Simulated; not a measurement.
# LuB2, PBE: a self-consistent calculation at fixed positions

Program: an electronic-structure code (development build), plane waves with its own PAW datasets. The cell is a known structure type with other elements put in, at an estimated volume. It was generated, and needn't be a real material.

## Input

Lengths are in Å, energies in eV and positions fractional. Keys for the starting density, mixing and convergence are left out.

```yaml
crystal:
  lattice:
    - [1.607696, 2.78461, 0.0]
    - [-1.607696, 2.78461, 0.0]
    - [0.0, 0.0, 3.755204]
  atoms:
    - { symbol: Lu, position: [0.0, 0.0, 0.0] }
    - { symbol: B, position: [0.3333, 0.3334, 0.5] }
    - { symbol: B, position: [0.6666, 0.6667, 0.5] }
kpoints:
  mp_grid: { grid: [6, 6, 5], shift: [0.0, 0.0, 0.0] }
magnetization:
  spin_polarized: false
scf:
  occupations: { method: fermi_dirac }
  lower_state_search: "off"
hamiltonian:
  pseudopotentials: { kind: paw }
  xc: pbe
basis:
  ecutwfc: 420
```

## Result

- Free energy: -15046.3266 eV per cell, -5015.4422 eV per atom (its zero depends on the PAW datasets)
- Energy extrapolated to zero smearing: -15046.3069 eV per cell
- Valence electrons: 31
- k-points at the start of the run: 39
- Spin: not polarised

Electrons near each atom are the smooth valence density's integral over a sphere (radii in Å: Lu 1.40, B 1.15). The spheres may overlap, only waves up to 11 Å⁻¹ are summed, and the values aren't ionic charges.

| Atom | Electrons |
|---|---|
| Lu 1 | 23.21 |
| B 2 | 3.07 |
| B 3 | 3.07 |

Long-wave Fourier components of the smooth valence density, as its integral over the cell times exp(-iG·r), in electrons:

| h k l | d, Å | Re | Im |
|---|---|---|---|
| 0 0 1 | 3.755 | 15.6 | 0.00 |
| 0 1 0 | 2.785 | 15.2 | 0.00 |
| 1 0 0 | 2.785 | 15.2 | 0.00 |
| 1 1 0 | 2.785 | 15.2 | 0.00 |
| 0 1 1 | 2.237 | 14.7 | 0.00 |
| 0 1 -1 | 2.237 | 14.7 | 0.00 |
| 1 0 1 | 2.237 | 14.7 | 0.00 |
| 1 0 -1 | 2.237 | 14.7 | 0.00 |
| 1 1 1 | 2.237 | 14.7 | 0.00 |
| 1 1 -1 | 2.237 | 14.7 | 0.00 |
| 0 0 2 | 1.878 | 12.4 | 0.00 |
| 1 -1 0 | 1.608 | 9.70 | 0.00 |
| 1 2 0 | 1.608 | 9.70 | 0.00 |
| 2 1 0 | 1.608 | 9.70 | 0.00 |

This state isn't known to be the ground state.
